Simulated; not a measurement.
# YbIn5Co, r2SCAN +U: a self-consistent calculation at fixed positions

Program: an electronic-structure code (development build), plane waves with its own PAW datasets. The cell matches entry 1536992 of the Crystallography Open Database, at 1.041 times its volume per atom.

## Input

Lengths are in Å, energies in eV and positions fractional. Keys for the starting density, mixing and convergence are left out.

```yaml
crystal:
  lattice:
    - [4.62021412, 0.0, 0.0]
    - [0.0, 4.62021412, 0.0]
    - [0.0, 0.0, 7.53280358]
  atoms:
    - { symbol: Yb, position: [0.0, 0.0, 0.0] }
    - { symbol: In, position: [0.5, 0.5, 0.0] }
    - { symbol: In, position: [0.5, 0.0, 0.30469] }
    - { symbol: In, position: [0.0, 0.5, 0.30469] }
    - { symbol: In, position: [0.5, 0.0, 0.69531] }
    - { symbol: In, position: [0.0, 0.5, 0.69531] }
    - { symbol: Co, position: [0.0, 0.0, 0.5] }
kpoints:
  mp_grid: { grid: [4, 4, 3], shift: [0.0, 0.0, 0.0] }
magnetization:
  spin_polarized: true
scf:
  occupations: { method: fermi_dirac }
hamiltonian:
  pseudopotentials: { kind: paw }
  xc: r2scan
  hubbard:
    projectors: all-electron-ortho-atomic
    sites: [{ species: Co, l: d, u_eff: 2.76 }]
basis:
  ecutwfc: 500
```

## Result

- Free energy: -46997.0799 eV per cell, -6713.8686 eV per atom (its zero depends on the PAW datasets)
- Energy extrapolated to zero smearing: -46997.0224 eV per cell
- Valence electrons: 106
- k-points at the start of the run: 26 (the crystal's symmetry wasn't imposed)
- Spin: collinear
- Total spin moment of the cell: about 1.7 μB

Electrons near each atom are the smooth valence density's integral over a sphere (radii in Å: Yb 1.40, In 1.40, Co 1.39). The spheres may overlap, only waves up to 11 Å⁻¹ are summed, and the values aren't ionic charges. The spin moments are the program's own, from other spheres that don't overlap.

| Atom | Electrons | Spin moment, μB |
|---|---|---|
| Yb 1 | 22.07 | -0.05 |
| In 2 | 11.50 | 0.01 |
| In 3 | 11.51 | -0.01 |
| In 4 | 11.51 | -0.01 |
| In 5 | 11.51 | -0.01 |
| In 6 | 11.51 | -0.01 |
| Co 7 | 16.46 | 1.87 |

Eigenvalues of the Hubbard occupation matrices (spin up; spin down):

- Co 7 3d: 0.94 0.94 0.96 0.97 0.98; 0.05 0.13 0.90 0.90 0.95

Long-wave Fourier components of the smooth valence density, as its integral over the cell times exp(-iG·r), in electrons:

| h k l | d, Å | Re | Im |
|---|---|---|---|
| 0 0 1 | 7.533 | 2.12 | 0.00 |
| 0 1 0 | 4.620 | 24.7 | 0.00 |
| 1 0 0 | 4.620 | 24.7 | 0.00 |
| 0 1 1 | 3.938 | -4.62 | 0.00 |
| 0 1 -1 | 3.938 | -4.62 | 0.00 |
| 1 0 1 | 3.938 | -4.62 | 0.00 |
| 1 0 -1 | 3.938 | -4.62 | 0.00 |
| 0 0 2 | 3.766 | 13.6 | 0.00 |
| 1 1 0 | 3.267 | 5.89 | 0.00 |
| 1 -1 0 | 3.267 | 5.89 | 0.00 |
| 1 1 1 | 2.997 | 21.5 | 0.00 |
| 1 1 -1 | 2.997 | 21.5 | 0.00 |
| 1 -1 1 | 2.997 | 21.5 | 0.00 |
| 1 -1 -1 | 2.997 | 21.5 | 0.00 |

This state isn't known to be the ground state.
